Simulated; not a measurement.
# Ti2Ba2O6, PBEsol +U: a self-consistent calculation at fixed positions

Program: an electronic-structure code (development build), plane waves with its own PAW datasets. The cell is a known structure type with other elements put in, at an estimated volume. It was generated, and needn't be a real material.

## Input

Lengths are in Å, energies in eV and positions fractional. Keys for the starting density, mixing and convergence are left out.

```yaml
crystal:
  lattice:
    - [4.140865, 4.140865, 0.0]
    - [0.0, 4.140865, 4.140865]
    - [4.140865, 0.0, 4.140865]
  atoms:
    - { symbol: Ti, position: [0.0, 0.0, 0.0] }
    - { symbol: Ti, position: [0.5, 0.5, 0.5] }
    - { symbol: Ba, position: [0.25, 0.25, 0.25] }
    - { symbol: Ba, position: [0.75, 0.75, 0.75] }
    - { symbol: O, position: [0.25, 0.75, 0.25] }
    - { symbol: O, position: [0.75, 0.25, 0.75] }
    - { symbol: O, position: [0.25, 0.25, 0.75] }
    - { symbol: O, position: [0.75, 0.75, 0.25] }
    - { symbol: O, position: [0.25, 0.75, 0.75] }
    - { symbol: O, position: [0.75, 0.25, 0.25] }
kpoints:
  mp_grid: { grid: [4, 4, 4], shift: [0.0, 0.0, 0.0] }
magnetization:
  spin_polarized: false
scf:
  occupations: { method: gaussian, width: 0.0188 }
hamiltonian:
  pseudopotentials: { kind: paw }
  xc: pbesol
  hubbard:
    projectors: all-electron-ortho-atomic
    sites: [{ species: Ti, l: d, u_eff: 3.88 }]
    double_counting: amf
basis:
  ecutwfc: 420
```

## Result

- Free energy: -20053.9863 eV per cell, -2005.3986 eV per atom (its zero depends on the PAW datasets)
- Energy extrapolated to zero smearing: -20053.9863 eV per cell
- Valence electrons: 80
- k-points at the start of the run: 8
- Spin: not polarised

Electrons near each atom are the smooth valence density's integral over a sphere (radii in Å: Ti 1.40, Ba 1.40, O 0.95). The spheres may overlap, only waves up to 11 Å⁻¹ are summed, and the values aren't ionic charges.

| Atom | Electrons |
|---|---|
| Ti 1 | 11.22 |
| Ti 2 | 11.22 |
| Ba 3 | 7.37 |
| Ba 4 | 7.37 |
| O 5 | 5.61 |
| O 6 | 5.61 |
| O 7 | 5.61 |
| O 8 | 5.61 |
| O 9 | 5.61 |
| O 10 | 5.61 |

Eigenvalues of the Hubbard occupation matrices (for one spin):

- Ti 1 3d: 0.19 0.19 0.19 0.29 0.29
- Ti 2 3d: 0.19 0.19 0.19 0.29 0.29

Long-wave Fourier components of the smooth valence density, as its integral over the cell times exp(-iG·r), in electrons:

| h k l | d, Å | Re | Im |
|---|---|---|---|
| 0 1 1 | 4.141 | 17.0 | 0.00 |
| 1 0 1 | 4.141 | 17.0 | 0.00 |
| 1 1 0 | 4.141 | 17.0 | 0.00 |
| 0 1 -1 | 2.928 | 11.6 | 0.00 |
| 1 0 -1 | 2.928 | 11.6 | 0.00 |
| 1 1 2 | 2.928 | 11.6 | 0.00 |
| 1 -1 0 | 2.928 | 11.6 | 0.00 |
| 1 2 1 | 2.928 | 11.6 | 0.00 |
| 2 1 1 | 2.928 | 11.6 | 0.00 |
| 0 0 2 | 2.391 | -14.7 | 0.00 |
| 0 2 0 | 2.391 | -14.7 | 0.00 |
| 2 0 0 | 2.391 | -14.7 | 0.00 |
| 2 2 2 | 2.391 | -14.7 | 0.00 |
| 0 2 2 | 2.070 | 31.0 | 0.00 |

This state isn't known to be the ground state.
